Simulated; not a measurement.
# AlF2, PBE: a self-consistent calculation at fixed positions

Program: an electronic-structure code (development build), plane waves with its own PAW datasets. The system is an isolated atom, molecule or cluster in a periodic box.

## Input

Lengths are in Å, energies in eV and positions fractional. Keys for the starting density, mixing and convergence are left out.

```yaml
crystal:
  lattice:
    - [11.953135, 0.0, 0.0]
    - [0.0, 11.953135, 0.0]
    - [0.0, 0.0, 11.953135]
  atoms:
    - { symbol: Al, position: [0.5, 0.5, 0.5] }
    - { symbol: F, position: [0.5, 0.5, 0.63881969] }
    - { symbol: F, position: [0.5, 0.5, 0.36118031] }
kpoints:
  mp_grid: { grid: [1, 1, 1], shift: [0.0, 0.0, 0.0] }
magnetization:
  spin_polarized: true
scf:
  occupations: { method: fermi_dirac }
hamiltonian:
  pseudopotentials: { kind: paw }
  xc: pbe
basis:
  ecutwfc: 420
```

## Result

- Free energy: -2154.2999 eV per cell, -718.1000 eV per atom (its zero depends on the PAW datasets)
- Energy extrapolated to zero smearing: -2154.2982 eV per cell
- Valence electrons: 17
- k-points at the start of the run: 1
- Spin: collinear
- Total spin moment of the cell: about 1.0 μB

Electrons near each atom are the smooth valence density's integral over a sphere (radii in Å: Al 1.40, F 0.96). The spheres may overlap, only waves up to 11 Å⁻¹ are summed, and the values aren't ionic charges. The spin moments are the program's own, from other spheres that don't overlap.

| Atom | Electrons | Spin moment, μB |
|---|---|---|
| Al 1 | 3.61 | 0.07 |
| F 2 | 6.72 | 0.06 |
| F 3 | 6.72 | 0.06 |

Long-wave Fourier components of the smooth valence density, as its integral over the cell times exp(-iG·r), in electrons:

| h k l | d, Å | Re | Im |
|---|---|---|---|
| 0 0 1 | 11.953 | -11.3 | 0.00 |
| 0 1 0 | 11.953 | -16.5 | 0.00 |
| 1 0 0 | 11.953 | -16.5 | 0.00 |
| 0 1 1 | 8.452 | 10.9 | 0.00 |
| 0 1 -1 | 8.452 | 10.9 | 0.00 |
| 1 0 1 | 8.452 | 10.9 | 0.00 |
| 1 0 -1 | 8.452 | 10.9 | 0.00 |
| 1 1 0 | 8.452 | 16.0 | 0.00 |
| 1 -1 0 | 8.452 | 16.0 | 0.00 |
| 1 1 1 | 6.901 | -10.6 | 0.00 |
| 1 1 -1 | 6.901 | -10.6 | 0.00 |
| 1 -1 1 | 6.901 | -10.6 | 0.00 |
| 1 -1 -1 | 6.901 | -10.6 | 0.00 |
| 0 0 2 | 5.977 | -0.88 | 0.00 |

This state isn't known to be the ground state.
